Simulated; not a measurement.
# Ni2O2, a composed functional: a self-consistent calculation at fixed positions

Program: an electronic-structure code (development build), plane waves with its own PAW datasets. The cell is strained, with displaced atoms. It was generated, and needn't be a real material.

## Input

Lengths are in Å, energies in eV and positions fractional. Keys for the starting density, mixing and convergence are left out.

```yaml
crystal:
  lattice:
    - [1.407212, 0.845238, 2.553138]
    - [-1.618183, 0.903194, 2.662038]
    - [-1.517799, -4.065941, 2.564223]
  atoms:
    - { symbol: Ni, position: [0.005887, 0.97422, 0.022043], spin: 2.0 }
    - { symbol: Ni, position: [0.484735, 0.01745, 0.494597], spin: -2.0 }
    - { symbol: O, position: [0.747405, 0.497967, 0.242619] }
    - { symbol: O, position: [0.231877, 0.513805, 0.761082] }
kpoints:
  mp_grid: { grid: [7, 7, 4], shift: [0, 0, 0] }
magnetization:
  spin_polarized: true
scf:
  occupations: { method: fermi_dirac }
hamiltonian:
  pseudopotentials: { kind: paw }
  xc:
    exchange: pbe
    correlation: pbe
    exx: { coeff: 0.154, omega: 0.158 }
basis:
  ecutwfc: 420
```

## Result

- Free energy: -12810.5404 eV per cell, -3202.6351 eV per atom (its zero depends on the PAW datasets)
- Energy extrapolated to zero smearing: -12810.5404 eV per cell
- Valence electrons: 48
- k-points at the start of the run: 99
- Spin: collinear
- Total spin moment of the cell: about 0.0 μB

Electrons near each atom are the smooth valence density's integral over a sphere (radii in Å: Ni 1.38, O 0.95). The spheres may overlap, only waves up to 11 Å⁻¹ are summed, and the values aren't ionic charges. The spin moments are the program's own, from other spheres that don't overlap.

| Atom | Electrons | Spin moment, μB |
|---|---|---|
| Ni 1 | 17.54 | 1.61 |
| Ni 2 | 17.37 | -1.61 |
| O 3 | 5.72 | 0.01 |
| O 4 | 5.66 | -0.01 |

Long-wave Fourier components of the smooth valence density, as its integral over the cell times exp(-iG·r), in electrons:

| h k l | d, Å | Re | Im |
|---|---|---|---|
| 0 0 1 | 4.680 | 0.49 | -2.68 |
| 0 1 1 | 2.689 | -0.85 | 1.31 |
| 1 1 0 | 2.674 | -0.08 | 1.76 |
| 1 1 1 | 2.585 | 16.9 | -0.05 |
| 0 1 0 | 2.546 | 16.6 | 0.94 |
| 1 0 0 | 2.532 | 0.44 | -1.60 |
| 1 0 -1 | 2.383 | 16.4 | 1.38 |
| 0 0 2 | 2.340 | 15.8 | -2.25 |
| 0 1 2 | 2.163 | 28.7 | -2.14 |
| 1 1 -1 | 2.125 | 28.1 | 2.60 |
| 1 0 1 | 2.097 | 27.9 | -0.15 |
| 1 1 2 | 1.997 | -0.81 | -2.17 |
| 0 1 -1 | 1.956 | -0.40 | 4.54 |
| 1 0 -2 | 1.865 | -1.17 | 1.99 |

This state isn't known to be the ground state.
